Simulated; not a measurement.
# LuNi2, PBE: a self-consistent calculation at fixed positions

Program: an electronic-structure code (development build), plane waves with its own PAW datasets. The cell is a known structure type with other elements put in, then strained and with its atoms displaced. It was generated, and needn't be a real material.

## Input

Lengths are in Å, energies in eV and positions fractional. Keys for the starting density, mixing and convergence are left out.

```yaml
crystal:
  lattice:
    - [1.852716, 3.452788, 0.054301]
    - [-1.863721, 3.459142, 0.039947]
    - [0.01396, 0.052918, 3.633814]
  atoms:
    - { symbol: Lu, position: [0.985307, 0.043051, 0.973702] }
    - { symbol: Ni, position: [0.401676, 0.269802, 0.510259] }
    - { symbol: Ni, position: [0.638902, 0.672517, 0.55347] }
kpoints:
  mp_grid: { grid: [6, 6, 5], shift: [0.0, 0.0, 0.0] }
magnetization:
  spin_polarized: false
scf:
  occupations: { method: fermi_dirac }
  lower_state_search: "off"
hamiltonian:
  pseudopotentials: { kind: paw }
  xc: pbe
basis:
  ecutwfc: 420
```

## Result

- Free energy: -26412.1352 eV per cell, -8804.0451 eV per atom (its zero depends on the PAW datasets)
- Energy extrapolated to zero smearing: -26412.0969 eV per cell
- Valence electrons: 61
- k-points at the start of the run: 92
- Spin: not polarised

Electrons near each atom are the smooth valence density's integral over a sphere (radii in Å: Lu 1.40, Ni 1.38). The spheres may overlap, only waves up to 11 Å⁻¹ are summed, and the values aren't ionic charges.

| Atom | Electrons |
|---|---|
| Lu 1 | 23.09 |
| Ni 2 | 18.23 |
| Ni 3 | 18.27 |

Long-wave Fourier components of the smooth valence density, as its integral over the cell times exp(-iG·r), in electrons:

| h k l | d, Å | Re | Im |
|---|---|---|---|
| 0 0 1 | 3.633 | -9.97 | 9.00 |
| 1 1 0 | 3.455 | 5.97 | -3.96 |
| 0 1 0 | 3.278 | 9.03 | -6.38 |
| 1 0 0 | 3.268 | -2.75 | 4.34 |
| 1 1 1 | 2.539 | 28.8 | -2.19 |
| 1 1 -1 | 2.469 | 21.2 | -3.24 |
| 1 0 1 | 2.454 | 29.2 | -1.19 |
| 0 1 1 | 2.442 | 19.0 | -1.65 |
| 0 1 -1 | 2.426 | 23.0 | -2.43 |
| 1 0 -1 | 2.406 | 34.4 | 0.37 |
| 1 2 0 | 1.961 | 31.0 | -0.57 |
| 2 1 0 | 1.955 | 31.1 | -2.45 |
| 1 -1 0 | 1.858 | 27.0 | -1.08 |
| 0 0 2 | 1.816 | 27.6 | -3.57 |

This state isn't known to be the ground state.
